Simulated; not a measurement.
# HgSnCu2S4, PBE +U: a self-consistent calculation at fixed positions

Program: an electronic-structure code (development build), plane waves with its own PAW datasets. The cell is strained, with displaced atoms. It was generated, and needn't be a real material.

## Input

Lengths are in Å, energies in eV and positions fractional. Keys for the starting density, mixing and convergence are left out.

```yaml
crystal:
  lattice:
    - [-0.00048, 5.375056, -0.015625]
    - [5.368656, -0.00048, 0.006618]
    - [2.677647, 2.702493, -5.246603]
  atoms:
    - { symbol: Hg, position: [0.979172, 0.005925, 0.975503] }
    - { symbol: Sn, position: [0.441172, 0.483521, 0.026705] }
    - { symbol: Cu, position: [0.228839, 0.734701, 0.529884] }
    - { symbol: Cu, position: [0.769588, 0.279428, 0.475385] }
    - { symbol: S, position: [0.613957, 0.595224, 0.259988] }
    - { symbol: S, position: [0.371081, 0.862965, 0.727041] }
    - { symbol: S, position: [0.13956, 0.14545, 0.263073] }
    - { symbol: S, position: [0.919267, 0.395258, 0.689095] }
kpoints:
  mp_grid: { grid: [4, 4, 4], shift: [0.5, 0.5, 0.5] }
magnetization:
  spin_polarized: true
scf:
  occupations: { method: fermi_dirac, width: 0.0428 }
hamiltonian:
  pseudopotentials: { kind: paw }
  xc: pbe
  hubbard:
    projectors: all-electron-ortho-atomic
    sites:
      - { species: Cu, l: d, u_eff: 3.13 }
      - { species: S, l: p, u_eff: 0.0 }
    v: [{ species: [Cu, S], l: [d, p], v: 0.45, r_cut: 2.449 }]
basis:
  ecutwfc: 420
```

## Result

- Free energy: -36694.1732 eV per cell, -4586.7716 eV per atom (its zero depends on the PAW datasets)
- Energy extrapolated to zero smearing: -36694.1732 eV per cell
- Valence electrons: 96
- k-points at the start of the run: 32
- Spin: collinear, with every site's spin moment under 0.01 μB

Electrons near each atom are the smooth valence density's integral over a sphere (radii in Å: Hg 1.40, Sn 1.40, Cu 1.40, S 1.32). The spheres may overlap, only waves up to 11 Å⁻¹ are summed, and the values aren't ionic charges.

| Atom | Electrons |
|---|---|
| Hg 1 | 18.85 |
| Sn 2 | 12.88 |
| Cu 3 | 19.24 |
| Cu 4 | 19.09 |
| S 5 | 5.64 |
| S 6 | 5.71 |
| S 7 | 5.93 |
| S 8 | 5.77 |

Long-wave Fourier components of the smooth valence density, as its integral over the cell times exp(-iG·r), in electrons:

| h k l | d, Å | Re | Im |
|---|---|---|---|
| 0 0 1 | 5.242 | -9.27 | 0.95 |
| 1 0 1 | 4.794 | 6.16 | 3.24 |
| 0 1 0 | 4.783 | -0.81 | -1.90 |
| 0 1 1 | 4.774 | 3.42 | 3.83 |
| 1 0 0 | 4.772 | 10.7 | -3.26 |
| 1 -1 0 | 3.799 | -8.18 | 3.84 |
| 1 1 1 | 3.798 | -8.30 | 9.43 |
| 1 -1 1 | 3.085 | 49.7 | -5.19 |
| 1 1 2 | 3.079 | 48.0 | 14.4 |
| 1 1 0 | 3.072 | 47.6 | -6.80 |
| 1 -1 -1 | 3.067 | 51.0 | 16.1 |
| 1 0 2 | 2.938 | -2.15 | 5.28 |
| 0 1 -1 | 2.932 | 14.9 | -4.65 |
| 0 1 2 | 2.925 | 9.84 | 5.42 |

This state isn't known to be the ground state.
